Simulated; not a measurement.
# CuBe, PBE: a self-consistent calculation at fixed positions

Program: an electronic-structure code (development build), plane waves with its own PAW datasets. The cell is a crystal's, with a point defect. It was generated, and needn't be a real material.

## Input

Lengths are in Å, energies in eV and positions fractional. Keys for the starting density, mixing and convergence are left out.

```yaml
crystal:
  lattice:
    - [2.666601, 0.051382, -0.010128]
    - [0.051382, 2.751699, 0.0913]
    - [-0.010128, 0.0913, 2.737046]
  atoms:
    - { symbol: Cu, position: [0.994893, 0.999827, 0.011276] }
    - { symbol: Be, position: [0.484025, 0.484898, 0.533045] }
kpoints:
  mp_grid: { grid: [7, 7, 7], shift: [0.5, 0.0, 0.0] }
magnetization:
  spin_polarized: false
scf:
  occupations: { method: fermi_dirac }
  lower_state_search: "off"
hamiltonian:
  pseudopotentials: { kind: paw }
  xc: pbe
basis:
  ecutwfc: 420
```

## Result

- Free energy: -6718.0803 eV per cell, -3359.0401 eV per atom (its zero depends on the PAW datasets)
- Energy extrapolated to zero smearing: -6718.0721 eV per cell
- Valence electrons: 21
- k-points at the start of the run: 172
- Spin: not polarised

Electrons near each atom are the smooth valence density's integral over a sphere (radii in Å: Cu 1.40, Be 1.31). The spheres may overlap, only waves up to 11 Å⁻¹ are summed, and the values aren't ionic charges.

| Atom | Electrons |
|---|---|
| Cu 1 | 18.94 |
| Be 2 | 2.13 |

Long-wave Fourier components of the smooth valence density, as the integral over the cell of the density times exp(-iG·r), in electrons:

| h k l | d, Å | Re | Im |
|---|---|---|---|
| 0 1 0 | 2.746 | 13.5 | -0.04 |
| 0 0 1 | 2.732 | 13.4 | -0.88 |
| 1 0 0 | 2.665 | 13.3 | 0.39 |
| 0 1 1 | 2.005 | 11.3 | -0.80 |
| 1 1 0 | 1.950 | 11.1 | 0.37 |
| 1 0 -1 | 1.917 | 10.9 | 1.12 |
| 1 0 1 | 1.899 | 10.8 | -0.42 |
| 1 -1 0 | 1.877 | 10.7 | 0.33 |
| 0 1 -1 | 1.875 | 10.7 | 0.77 |
| 1 1 1 | 1.619 | 9.38 | -0.35 |
| 1 -1 -1 | 1.586 | 9.14 | 0.94 |
| 1 1 -1 | 1.558 | 8.96 | 0.95 |
| 1 -1 1 | 1.511 | 8.70 | -0.36 |
| 0 2 0 | 1.373 | 7.61 | 0.01 |

This state isn't known to be the ground state.
